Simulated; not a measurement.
# SrCoHV, PBE0: a self-consistent calculation at fixed positions

Program: an electronic-structure code (development build), plane waves with its own PAW datasets. The cell is a known structure type with other elements put in, at an estimated volume. It was generated, and needn't be a real material.

## Input

Lengths are in Å, energies in eV and positions fractional. Keys for the starting density, mixing and convergence are left out.

```yaml
crystal:
  lattice:
    - [4.148746, 0.0, 0.0]
    - [-2.074373, 3.592924, 0.0]
    - [0.0, 0.0, 4.80425]
  atoms:
    - { symbol: Sr, position: [0.0, 0.0, 0.0], spin: 0.0 }
    - { symbol: Co, position: [0.3333, 0.6667, 0.4521], spin: 3.0 }
    - { symbol: H, position: [0.6667, 0.3333, 0.9366], spin: 0.0 }
    - { symbol: V, position: [0.6667, 0.3333, 0.6006], spin: -2.0 }
kpoints:
  mp_grid: { grid: [5, 5, 4], shift: [0, 0, 0] }
magnetization:
  spin_polarized: true
scf:
  occupations: { method: fermi_dirac, width: 0.0917 }
hamiltonian:
  pseudopotentials: { kind: paw }
  xc: pbe0
basis:
  ecutwfc: 420
```

## Result

- Free energy: -11597.0265 eV per cell, -2899.2566 eV per atom (its zero depends on the PAW datasets)
- Energy extrapolated to zero smearing: -11597.0218 eV per cell
- Valence electrons: 41
- k-points at the start of the run: 33
- Spin: collinear
- Total spin moment of the cell: about -1.9 μB

Electrons near each atom are the smooth valence density's integral over a sphere (radii in Å: Sr 1.40, Co 1.39, H 0.66, V 1.40). The spheres may overlap, only waves up to 11 Å⁻¹ are summed, and the values aren't ionic charges. The spin moments are the program's own, from other spheres that don't overlap.

| Atom | Electrons | Spin moment, μB |
|---|---|---|
| Sr 1 | 8.10 | -0.07 |
| Co 2 | 16.40 | 1.88 |
| H 3 | 0.75 | 0.00 |
| V 4 | 12.25 | -1.60 |

Long-wave Fourier components of the smooth valence density, as its integral over the cell times exp(-iG·r), in electrons:

| h k l | d, Å | Re | Im |
|---|---|---|---|
| 0 0 1 | 4.804 | -15.1 | 2.26 |
| 0 1 0 | 3.593 | -6.27 | 2.97 |
| 1 0 0 | 3.593 | -6.27 | -2.97 |
| 1 -1 0 | 3.593 | -6.28 | 2.96 |
| 0 1 1 | 2.877 | 20.6 | -5.91 |
| 0 1 -1 | 2.877 | 5.63 | -4.41 |
| 1 0 1 | 2.877 | 5.63 | 4.41 |
| 1 0 -1 | 2.877 | 20.6 | 5.91 |
| 1 -1 1 | 2.877 | 20.7 | -5.91 |
| 1 -1 -1 | 2.877 | 5.63 | -4.40 |
| 0 0 2 | 2.402 | 15.0 | 0.12 |
| 1 1 0 | 2.074 | 19.0 | 0.00 |
| 1 -2 0 | 2.074 | 19.0 | 0.00 |
| 2 -1 0 | 2.074 | 19.0 | 0.00 |

This state isn't known to be the ground state.
